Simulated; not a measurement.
# SnS4Cu2Zn, r2SCAN: a self-consistent calculation at fixed positions

Program: an electronic-structure code (development build), plane waves with its own PAW datasets. The cell is a known structure type with other elements put in, at an estimated volume. It was generated, and needn't be a real material.

## Input

Lengths are in Å, energies in eV and positions fractional. Keys for the starting density, mixing and convergence are left out.

```yaml
crystal:
  lattice:
    - [0.0, 5.393423, 0.0]
    - [5.393423, 0.0, 0.0]
    - [2.696712, 2.696712, -5.375123]
  atoms:
    - { symbol: Sn, position: [0.5, 0.5, 0.0] }
    - { symbol: S, position: [0.6301, 0.6301, 0.2572] }
    - { symbol: S, position: [0.3699, 0.8873, 0.7428] }
    - { symbol: S, position: [0.1127, 0.1127, 0.2572] }
    - { symbol: S, position: [0.8873, 0.3699, 0.7428] }
    - { symbol: Cu, position: [0.75, 0.25, 0.5] }
    - { symbol: Cu, position: [0.25, 0.75, 0.5] }
    - { symbol: Zn, position: [0.0, 0.0, 0.0] }
kpoints:
  mp_grid: { grid: [4, 4, 4], shift: [0.0, 0.0, 0.0] }
magnetization:
  spin_polarized: false
scf:
  occupations: { method: fermi_dirac }
  lower_state_search: "off"
hamiltonian:
  pseudopotentials: { kind: paw }
  xc: r2scan
basis:
  ecutwfc: 500
```

## Result

- Free energy: -26254.5542 eV per cell, -3281.8193 eV per atom (its zero depends on the PAW datasets)
- Energy extrapolated to zero smearing: -26254.5517 eV per cell
- Valence electrons: 88
- k-points at the start of the run: 13
- Spin: not polarised

Electrons near each atom are the smooth valence density's integral over a sphere (radii in Å: Sn 1.40, S 1.32, Cu 1.40, Zn 1.40). The spheres may overlap, only waves up to 11 Å⁻¹ are summed, and the values aren't ionic charges.

| Atom | Electrons |
|---|---|
| Sn 1 | 12.40 |
| S 2 | 5.50 |
| S 3 | 5.50 |
| S 4 | 5.50 |
| S 5 | 5.50 |
| Cu 6 | 18.76 |
| Cu 7 | 18.76 |
| Zn 8 | 11.59 |

Long-wave Fourier components of the smooth valence density, as its integral over the cell times exp(-iG·r), in electrons:

| h k l | d, Å | Re | Im |
|---|---|---|---|
| 0 0 1 | 5.375 | -13.6 | 0.00 |
| 1 1 1 | 3.814 | -13.0 | 0.00 |
| 1 -1 0 | 3.814 | -13.0 | 0.00 |
| 1 1 0 | 3.110 | 46.5 | -11.2 |
| 1 1 2 | 3.110 | 46.5 | 11.2 |
| 1 -1 1 | 3.110 | 46.5 | -11.2 |
| 1 -1 -1 | 3.110 | 46.5 | 11.2 |
| 0 1 2 | 2.985 | -0.02 | 0.00 |
| 1 0 2 | 2.985 | -0.02 | 0.00 |
| 0 1 -1 | 2.985 | -0.02 | 0.00 |
| 1 0 -1 | 2.985 | -0.02 | 0.00 |
| 0 2 1 | 2.697 | 34.5 | 0.00 |
| 2 0 1 | 2.697 | 34.5 | 0.00 |
| 0 0 2 | 2.688 | 34.5 | 0.00 |

This state isn't known to be the ground state.
